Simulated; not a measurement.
# Cu2Ti4S8, PBEsol: a self-consistent calculation at fixed positions

Program: an electronic-structure code (development build), plane waves with its own PAW datasets. The cell is strained, with displaced atoms. It was generated, and needn't be a real material.

## Input

Lengths are in Å, energies in eV and positions fractional. Keys for the starting density, mixing and convergence are left out.

```yaml
crystal:
  lattice:
    - [0.239496, 5.001417, 4.874698]
    - [5.228238, 0.060075, 5.05412]
    - [5.267665, 5.220265, 0.020649]
  atoms:
    - { symbol: Cu, position: [0.051172, 0.148835, 0.15482] }
    - { symbol: Cu, position: [0.855957, 0.882056, 0.894772] }
    - { symbol: Ti, position: [0.4875, 0.484665, 0.488192] }
    - { symbol: Ti, position: [0.003296, 0.520934, 0.525534] }
    - { symbol: Ti, position: [0.554855, 0.466186, 0.988386] }
    - { symbol: Ti, position: [0.481991, 0.009224, 0.493266] }
    - { symbol: S, position: [0.247521, 0.251619, 0.244028] }
    - { symbol: S, position: [0.269003, 0.735812, 0.744069] }
    - { symbol: S, position: [0.258701, 0.246769, 0.761843] }
    - { symbol: S, position: [0.742535, 0.243509, 0.734703] }
    - { symbol: S, position: [0.676294, 0.253727, 0.282584] }
    - { symbol: S, position: [0.746405, 0.732856, 0.755675] }
    - { symbol: S, position: [0.231082, 0.721833, 0.256196] }
    - { symbol: S, position: [0.720098, 0.761682, 0.270905] }
kpoints:
  mp_grid: { grid: [3, 3, 3], shift: [0.5, 0.0, 0.5] }
magnetization:
  spin_polarized: false
scf:
  occupations: { method: fermi_dirac, width: 0.1364 }
  lower_state_search: "off"
hamiltonian:
  pseudopotentials: { kind: paw }
  xc: pbesol
basis:
  ecutwfc: 420
```

## Result

- Free energy: -30166.6919 eV per cell, -2154.7637 eV per atom (its zero depends on the PAW datasets)
- Energy extrapolated to zero smearing: -30166.4418 eV per cell
- Valence electrons: 134
- k-points at the start of the run: 14
- Spin: not polarised

Electrons near each atom are the smooth valence density's integral over a sphere (radii in Å: Cu 1.40, Ti 1.40, S 1.32). The spheres may overlap, only waves up to 11 Å⁻¹ are summed, and the values aren't ionic charges.

| Atom | Electrons |
|---|---|
| Cu 1 | 18.71 |
| Cu 2 | 18.85 |
| Ti 3 | 11.08 |
| Ti 4 | 11.13 |
| Ti 5 | 11.04 |
| Ti 6 | 11.12 |
| S 7 | 5.30 |
| S 8 | 5.34 |
| S 9 | 5.40 |
| S 10 | 5.43 |
| S 11 | 5.90 |
| S 12 | 5.51 |
| S 13 | 5.47 |
| S 14 | 5.39 |

Long-wave Fourier components of the smooth valence density, as its integral over the cell times exp(-iG·r), in electrons:

| h k l | d, Å | Re | Im |
|---|---|---|---|
| 1 1 1 | 5.950 | -1.05 | -5.75 |
| 0 0 1 | 5.920 | 1.65 | -2.39 |
| 0 1 0 | 5.866 | 1.94 | -4.74 |
| 1 0 0 | 5.590 | 4.32 | 8.83 |
| 0 1 1 | 5.119 | -2.92 | -2.98 |
| 1 0 1 | 5.073 | 4.86 | 7.31 |
| 1 1 0 | 4.949 | 3.27 | 4.66 |
| 1 1 2 | 3.708 | -30.5 | 6.50 |
| 1 2 1 | 3.633 | -31.1 | 9.96 |
| 0 1 -1 | 3.603 | 31.2 | 2.02 |
| 1 -1 0 | 3.507 | 27.0 | 4.43 |
| 1 0 -1 | 3.487 | 28.8 | 13.7 |
| 2 1 1 | 3.485 | -28.6 | -7.92 |
| 1 2 2 | 3.150 | -35.6 | -5.17 |

This state isn't known to be the ground state.
